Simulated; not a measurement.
# Ge4Ca2Be4, r2SCAN0: a self-consistent calculation at fixed positions

Program: an electronic-structure code (development build), plane waves with its own PAW datasets. The cell is strained, with displaced atoms. It was generated, and needn't be a real material.

## Input

Lengths are in Å, energies in eV and positions fractional. Keys for the starting density, mixing and convergence are left out.

```yaml
crystal:
  lattice:
    - [4.095317, -0.044481, -0.01194]
    - [-0.044481, 4.059996, -0.020417]
    - [-0.029464, -0.050383, 10.150843]
  atoms:
    - { symbol: Ge, position: [0.250513, 0.245622, 0.36272] }
    - { symbol: Ge, position: [0.749677, 0.742221, 0.633125] }
    - { symbol: Ca, position: [0.259043, 0.239021, 0.750225] }
    - { symbol: Ca, position: [0.762592, 0.743609, 0.251556] }
    - { symbol: Be, position: [0.241433, 0.246588, 0.109135] }
    - { symbol: Be, position: [0.757917, 0.751257, 0.894577] }
    - { symbol: Ge, position: [0.75315, 0.246869, 0.996994] }
    - { symbol: Ge, position: [0.260787, 0.758611, 0.999139] }
    - { symbol: Be, position: [0.762996, 0.252285, 0.500191] }
    - { symbol: Be, position: [0.25935, 0.764222, 0.500629] }
kpoints:
  mp_grid: { grid: [3, 3, 1], shift: [0, 0, 0] }
magnetization:
  spin_polarized: false
scf:
  occupations: { method: fermi_dirac, width: 0.0445 }
hamiltonian:
  pseudopotentials: { kind: paw }
  xc: r2scan0
basis:
  ecutwfc: 500
```

## Result

The hybrid ran on the mesh above. Its free energy and density were then corrected to a 5×5×2 mesh, by adding the change that an r2SCAN run showed between the two meshes.

- Free energy: -21226.3486 eV per cell, -2122.6349 eV per atom (its zero depends on the PAW datasets)
- Valence electrons: 84
- k-points at the start of the run: 5
- Spin: not polarised

Electrons near each atom are the smooth valence density's integral over a sphere (radii in Å: Ge 1.40, Ca 1.40, Be 1.31). The spheres may overlap, only waves up to 11 Å⁻¹ are summed, and the values aren't ionic charges.

| Atom | Electrons |
|---|---|
| Ge 1 | 13.06 |
| Ge 2 | 13.06 |
| Ca 3 | 8.45 |
| Ca 4 | 8.45 |
| Be 5 | 2.02 |
| Be 6 | 2.06 |
| Ge 7 | 13.17 |
| Ge 8 | 13.16 |
| Be 9 | 1.73 |
| Be 10 | 1.72 |

Long-wave Fourier components of the smooth valence density, as its integral over the cell times exp(-iG·r), in electrons:

| h k l | d, Å | Re | Im |
|---|---|---|---|
| 0 0 1 | 10.150 | 8.25 | 0.07 |
| 0 0 2 | 5.075 | 8.62 | 0.66 |
| 1 0 0 | 4.095 | -0.30 | 0.03 |
| 0 1 0 | 4.059 | 0.90 | -0.01 |
| 1 0 -1 | 3.805 | 4.20 | 0.66 |
| 1 0 1 | 3.789 | -5.05 | -1.16 |
| 0 1 -1 | 3.782 | 5.28 | -0.38 |
| 0 1 1 | 3.756 | -3.44 | -0.18 |
| 0 0 3 | 3.383 | 35.9 | 1.46 |
| 1 0 -2 | 3.196 | -18.8 | 0.59 |
| 0 1 -2 | 3.186 | -18.2 | -0.23 |
| 1 0 2 | 3.178 | 17.7 | 0.57 |
| 0 1 2 | 3.155 | 19.3 | 1.29 |
| 1 -1 0 | 2.915 | 10.7 | -1.54 |

This state isn't known to be the ground state.
